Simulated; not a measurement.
# Zn4C4N8S5Co2Na5, a composed functional: a self-consistent calculation at fixed positions

Program: an electronic-structure code (development build), plane waves with its own PAW datasets. The cell is a stack of two films. It was generated, and needn't be a real material.

## Input

Lengths are in Å, energies in eV and positions fractional. Keys for the starting density, mixing and convergence are left out.

```yaml
crystal:
  lattice:
    - [7.017942, 0.070472, -0.084741]
    - [-2.392224, 5.306875, 0.034126]
    - [-0.161624, 0.011566, 13.25685]
  atoms:
    - { symbol: Zn, position: [0.769504, 0.373553, 0.301719] }
    - { symbol: Zn, position: [0.859924, 0.669478, 0.089211] }
    - { symbol: Zn, position: [0.357521, 0.664419, 0.126019] }
    - { symbol: Zn, position: [0.268385, 0.87044, 0.341553] }
    - { symbol: C, position: [0.385249, 0.432147, 0.290147] }
    - { symbol: C, position: [0.885679, 0.935141, 0.350643] }
    - { symbol: C, position: [0.747309, 0.1086, 0.1326] }
    - { symbol: C, position: [0.251232, 0.116958, 0.078183] }
    - { symbol: "N", position: [0.444426, 0.262468, 0.313294] }
    - { symbol: "N", position: [0.827388, 0.106319, 0.375838] }
    - { symbol: "N", position: [0.682473, 0.877971, 0.11475] }
    - { symbol: "N", position: [0.309312, 0.346059, 0.05159] }
    - { symbol: "N", position: [0.79718, 0.342836, 0.163531] }
    - { symbol: "N", position: [0.940951, 0.757175, 0.32769] }
    - { symbol: "N", position: [0.32659, 0.60209, 0.263428] }
    - { symbol: "N", position: [0.182827, 0.873752, 0.099859] }
    - { symbol: S, position: [0.250489, 0.873987, 0.694708] }
    - { symbol: S, position: [0.248767, 0.371787, 0.893643] }
    - { symbol: S, position: [0.634568, 0.061271, 0.894517] }
    - { symbol: S, position: [0.632312, 0.569985, 0.696482] }
    - { symbol: Co, position: [0.441391, 0.700183, 0.793491], spin: -2.97 }
    - { symbol: Co, position: [0.436381, 0.19374, 0.797244], spin: 2.23 }
    - { symbol: S, position: [0.941081, 0.228174, 0.528378] }
    - { symbol: Na, position: [0.939055, 0.686842, 0.528598] }
    - { symbol: Na, position: [0.359521, 0.232024, 0.528456] }
    - { symbol: Na, position: [0.946395, 0.535286, 0.837065] }
    - { symbol: Na, position: [0.522115, 0.820773, 0.531084] }
    - { symbol: Na, position: [0.941875, 0.033355, 0.747637] }
kpoints:
  mp_grid: { grid: [3, 4, 2], shift: [0.5, 0.5, 0.0] }
magnetization:
  spin_polarized: true
scf:
  occupations: { method: fermi_dirac, width: 0.0445 }
  lower_state_search: "off"
hamiltonian:
  pseudopotentials: { kind: paw }
  xc: { exchange: { b88: 0.56, rpbe: 0.44 }, correlation: pbesol }
basis:
  ecutwfc: 420
```

## Result

- Free energy: -39700.4586 eV per cell, -1417.8735 eV per atom (its zero depends on the PAW datasets)
- Valence electrons: 213
- Spin: collinear

Electrons near each atom are the smooth valence density's integral over a sphere (radii in Å: Zn 1.40, C 1.06, N 1.02, S 1.32, Co 1.39, Na 1.40). The spheres may overlap, only waves up to 11 Å⁻¹ are summed, and the values aren't ionic charges. The spin moments are the program's own, from other spheres that don't overlap.

| Atom | Electrons | Spin moment, μB |
|---|---|---|
| Zn 1 | 11.74 | 0.00 |
| Zn 2 | 11.23 | 0.00 |
| Zn 3 | 11.75 | 0.00 |
| Zn 4 | 11.25 | -0.05 |
| C 5 | 5.06 | -0.01 |
| C 6 | 4.92 | 0.02 |
| C 7 | 4.78 | 0.00 |
| C 8 | 4.74 | 0.00 |
| N 9 | 5.27 | -0.02 |
| N 10 | 5.20 | 0.05 |
| N 11 | 5.24 | 0.00 |
| N 12 | 5.19 | 0.01 |
| N 13 | 5.21 | 0.00 |
| N 14 | 5.20 | 0.01 |
| N 15 | 5.35 | -0.02 |
| N 16 | 5.11 | 0.01 |
| S 17 | 5.39 | 0.01 |
| S 18 | 5.33 | 0.01 |
| S 19 | 5.32 | 0.02 |
| S 20 | 5.38 | -0.03 |
| Co 21 | 16.60 | -1.82 |
| Co 22 | 16.56 | 1.88 |
| S 23 | 5.20 | 0.23 |
| Na 24 | 8.27 | 0.00 |
| Na 25 | 8.23 | -0.02 |
| Na 26 | 8.24 | 0.00 |
| Na 27 | 8.24 | -0.03 |
| Na 28 | 8.26 | 0.00 |

Long-wave Fourier components of the smooth valence density, as its integral over the cell times exp(-iG·r), in electrons:

| h k l | d, Å | Re | Im |
|---|---|---|---|
| 0 0 1 | 13.254 | 4.99 | -3.83 |
| 0 0 2 | 6.627 | -34.2 | 7.93 |
| 1 0 0 | 6.426 | -21.8 | -9.08 |
| 1 0 -1 | 5.831 | -16.5 | 12.6 |
| 1 0 1 | 5.734 | 2.53 | -21.9 |
| 0 1 0 | 5.331 | -1.66 | 15.1 |
| 1 -1 0 | 5.274 | -6.60 | -11.0 |
| 0 1 1 | 4.949 | -6.60 | 9.12 |
| 0 1 -1 | 4.942 | -17.4 | -4.49 |
| 1 -1 -1 | 4.933 | 6.66 | -4.47 |
| 1 -1 1 | 4.867 | -6.36 | 19.6 |
| 1 0 -2 | 4.663 | 14.1 | 7.97 |
| 1 0 2 | 4.565 | 21.4 | -3.08 |
| 0 0 3 | 4.418 | -29.1 | -32.9 |

This state isn't known to be the ground state.
